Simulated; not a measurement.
# Cs2MoCl6, r2SCAN: a self-consistent calculation at fixed positions

Program: an electronic-structure code (development build), plane waves with its own PAW datasets. The cell matches entry 8102884 of the Crystallography Open Database, at 0.981 times its volume per atom.

## Input

Lengths are in Å, energies in eV and positions fractional. Keys for the starting density, mixing and convergence are left out.

```yaml
crystal:
  lattice:
    - [0.0, 5.07262781, 5.07262781]
    - [5.07262781, 0.0, 5.07262781]
    - [5.07262781, 5.07262781, 0.0]
  atoms:
    - { symbol: Cs, position: [0.25, 0.25, 0.25] }
    - { symbol: Cs, position: [0.75, 0.75, 0.75] }
    - { symbol: Mo, position: [0.0, 0.0, 0.0] }
    - { symbol: Cl, position: [0.2306, 0.7694, 0.2306] }
    - { symbol: Cl, position: [0.2306, 0.7694, 0.7694] }
    - { symbol: Cl, position: [0.7694, 0.2306, 0.7694] }
    - { symbol: Cl, position: [0.7694, 0.2306, 0.2306] }
    - { symbol: Cl, position: [0.2306, 0.2306, 0.7694] }
    - { symbol: Cl, position: [0.7694, 0.7694, 0.2306] }
kpoints:
  mp_grid: { grid: [3, 3, 3], shift: [0.0, 0.0, 0.0] }
magnetization:
  spin_polarized: false
scf:
  occupations: { method: cold, width: 0.0153 }
  lower_state_search: "off"
hamiltonian:
  pseudopotentials: { kind: paw }
  xc: r2scan
basis:
  ecutwfc: 500
```

## Result

- Free energy: -22855.4015 eV per cell, -2539.4891 eV per atom (its zero depends on the PAW datasets)
- Energy extrapolated to zero smearing: -22855.4015 eV per cell
- Valence electrons: 74
- k-points at the start of the run: 4
- Spin: not polarised

Electrons near each atom are the smooth valence density's integral over a sphere (radii in Å: Cs 1.40, Mo 1.40, Cl 1.28). The spheres may overlap, only waves up to 11 Å⁻¹ are summed, and the values aren't ionic charges.

| Atom | Electrons |
|---|---|
| Cs 1 | 6.69 |
| Cs 2 | 6.69 |
| Mo 3 | 12.74 |
| Cl 4 | 6.28 |
| Cl 5 | 6.28 |
| Cl 6 | 6.28 |
| Cl 7 | 6.28 |
| Cl 8 | 6.28 |
| Cl 9 | 6.28 |

Long-wave Fourier components of the smooth valence density, as its integral over the cell times exp(-iG·r), in electrons:

| h k l | d, Å | Re | Im |
|---|---|---|---|
| 0 0 1 | 5.857 | 15.8 | 0.00 |
| 0 1 0 | 5.857 | 15.8 | 0.00 |
| 1 0 0 | 5.857 | 15.8 | 0.00 |
| 1 1 1 | 5.857 | 15.8 | 0.00 |
| 0 1 1 | 5.073 | 10.6 | 0.00 |
| 1 0 1 | 5.073 | 10.6 | 0.00 |
| 1 1 0 | 5.073 | 10.6 | 0.00 |
| 0 1 -1 | 3.587 | 8.75 | 0.00 |
| 1 0 -1 | 3.587 | 8.75 | 0.00 |
| 1 1 2 | 3.587 | 8.75 | 0.00 |
| 1 2 1 | 3.587 | 8.75 | 0.00 |
| 1 -1 0 | 3.587 | 8.75 | 0.00 |
| 2 1 1 | 3.587 | 8.75 | 0.00 |
| 0 1 2 | 3.059 | 6.87 | 0.00 |

This state isn't known to be the ground state.
